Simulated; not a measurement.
# YSi2, BLYP: a self-consistent calculation at fixed positions

Program: an electronic-structure code (development build), plane waves with its own PAW datasets. The cell is a known structure type with other elements put in, at an estimated volume, with no exact symmetry. It was generated, and needn't be a real material.

## Input

Lengths are in Å, energies in eV and positions fractional. Keys for the starting density, mixing and convergence are left out.

```yaml
crystal:
  lattice:
    - [1.8721356, 3.19184616, 0.01595762]
    - [-1.86211192, 3.18605889, 0.01736678]
    - [-0.00153105, 0.02090752, 3.98333913]
  atoms:
    - { symbol: "Y", position: [0.987589, 0.024338, 0.008301] }
    - { symbol: Si, position: [0.34246, 0.331322, 0.496906] }
    - { symbol: Si, position: [0.67085, 0.669225, 0.487141] }
kpoints:
  mp_grid: { grid: [6, 6, 5], shift: [0.0, 0.0, 0.5] }
magnetization:
  spin_polarized: false
scf:
  occupations: { method: fermi_dirac }
  lower_state_search: "off"
hamiltonian:
  pseudopotentials: { kind: paw }
  xc: blyp
basis:
  ecutwfc: 420
```

## Result

- Free energy: -5139.8309 eV per cell, -1713.2770 eV per atom (its zero depends on the PAW datasets)
- Energy extrapolated to zero smearing: -5139.8163 eV per cell
- Valence electrons: 19
- k-points at the start of the run: 92
- Spin: not polarised

Electrons near each atom are the smooth valence density's integral over a sphere (radii in Å: Y 1.40, Si 1.40). The spheres may overlap, only waves up to 11 Å⁻¹ are summed, and the values aren't ionic charges.

| Atom | Electrons |
|---|---|
| Y 1 | 9.20 |
| Si 2 | 4.28 |
| Si 3 | 4.29 |

Long-wave Fourier components of the smooth valence density, as its integral over the cell times exp(-iG·r), in electrons:

| h k l | d, Å | Re | Im |
|---|---|---|---|
| 0 0 1 | 3.983 | 2.95 | -0.58 |
| 1 0 0 | 3.227 | 4.29 | 0.52 |
| 0 1 0 | 3.218 | 4.31 | -0.89 |
| 1 1 0 | 3.189 | 4.30 | -0.37 |
| 1 0 1 | 2.513 | 4.88 | 0.11 |
| 0 1 1 | 2.510 | 4.74 | -0.82 |
| 1 1 1 | 2.502 | 4.70 | -0.52 |
| 1 0 -1 | 2.502 | 4.72 | 0.48 |
| 0 1 -1 | 2.496 | 4.67 | -0.44 |
| 1 1 -1 | 2.477 | 4.69 | -0.15 |
| 0 0 2 | 1.992 | 2.86 | -0.26 |
| 1 -1 0 | 1.867 | 2.23 | 0.55 |
| 2 1 0 | 1.850 | 2.21 | 0.02 |
| 1 2 0 | 1.845 | 2.11 | -0.52 |

This state isn't known to be the ground state.
